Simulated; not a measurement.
# Ta2Al6, r2SCAN: a self-consistent calculation at fixed positions

Program: an electronic-structure code (development build), plane waves with its own PAW datasets. The cell is a crystal's, with a point defect. It was generated, and needn't be a real material.

## Input

Lengths are in Å, energies in eV and positions fractional. Keys for the starting density, mixing and convergence are left out.

```yaml
crystal:
  lattice:
    - [-1.852177, 1.817766, 4.101437]
    - [3.691307, -0.029476, 0.007389]
    - [1.793226, 5.573239, -4.181899]
  atoms:
    - { symbol: Ta, position: [0.247691, 0.521032, 0.24648] }
    - { symbol: Al, position: [0.768576, 0.520281, 0.747523] }
    - { symbol: Al, position: [0.024237, 0.018704, 0.997732] }
    - { symbol: Al, position: [0.510207, 0.978774, 0.496263] }
    - { symbol: Al, position: [0.104567, 0.229193, 0.624401] }
    - { symbol: Al, position: [0.645086, 0.266034, 0.131333] }
    - { symbol: Al, position: [0.358701, 0.749368, 0.880251] }
    - { symbol: Ta, position: [0.877951, 0.760186, 0.359266] }
kpoints:
  mp_grid: { grid: [4, 5, 3], shift: [0.5, 0.5, 0.5] }
magnetization:
  spin_polarized: false
scf:
  occupations: { method: gaussian, width: 0.0147 }
  lower_state_search: "off"
hamiltonian:
  pseudopotentials: { kind: paw }
  xc: r2scan
basis:
  ecutwfc: 500
```

## Result

- Free energy: -23129.5784 eV per cell, -2891.1973 eV per atom (its zero depends on the PAW datasets)
- Energy extrapolated to zero smearing: -23129.5781 eV per cell
- Valence electrons: 44
- k-points at the start of the run: 30
- Spin: not polarised

Electrons near each atom are the smooth valence density's integral over a sphere (radii in Å: Ta 1.40, Al 1.40). The spheres may overlap, only waves up to 11 Å⁻¹ are summed, and the values aren't ionic charges.

| Atom | Electrons |
|---|---|
| Ta 1 | 11.76 |
| Al 2 | 2.46 |
| Al 3 | 2.71 |
| Al 4 | 2.66 |
| Al 5 | 2.60 |
| Al 6 | 2.78 |
| Al 7 | 2.47 |
| Ta 8 | 11.76 |

Long-wave Fourier components of the smooth valence density, as its integral over the cell times exp(-iG·r), in electrons:

| h k l | d, Å | Re | Im |
|---|---|---|---|
| 0 0 1 | 6.799 | -5.38 | -16.4 |
| 1 0 0 | 4.367 | 6.36 | -2.40 |
| 1 0 -1 | 4.125 | 0.06 | 0.17 |
| 0 0 2 | 3.399 | -8.30 | 6.32 |
| 0 1 0 | 3.374 | -6.13 | 7.87 |
| 1 -1 -1 | 3.364 | -6.37 | 5.47 |
| 1 0 1 | 3.345 | -5.96 | -7.03 |
| 1 -1 0 | 3.249 | 3.78 | 2.18 |
| 0 1 1 | 3.214 | 5.38 | 2.02 |
| 1 0 -2 | 3.038 | 3.18 | 0.83 |
| 0 1 -1 | 2.861 | -5.78 | -9.30 |
| 1 -1 -2 | 2.826 | -4.07 | -8.95 |
| 1 -1 1 | 2.632 | -0.02 | 0.11 |
| 0 1 2 | 2.591 | 0.02 | -1.18 |

This state isn't known to be the ground state.
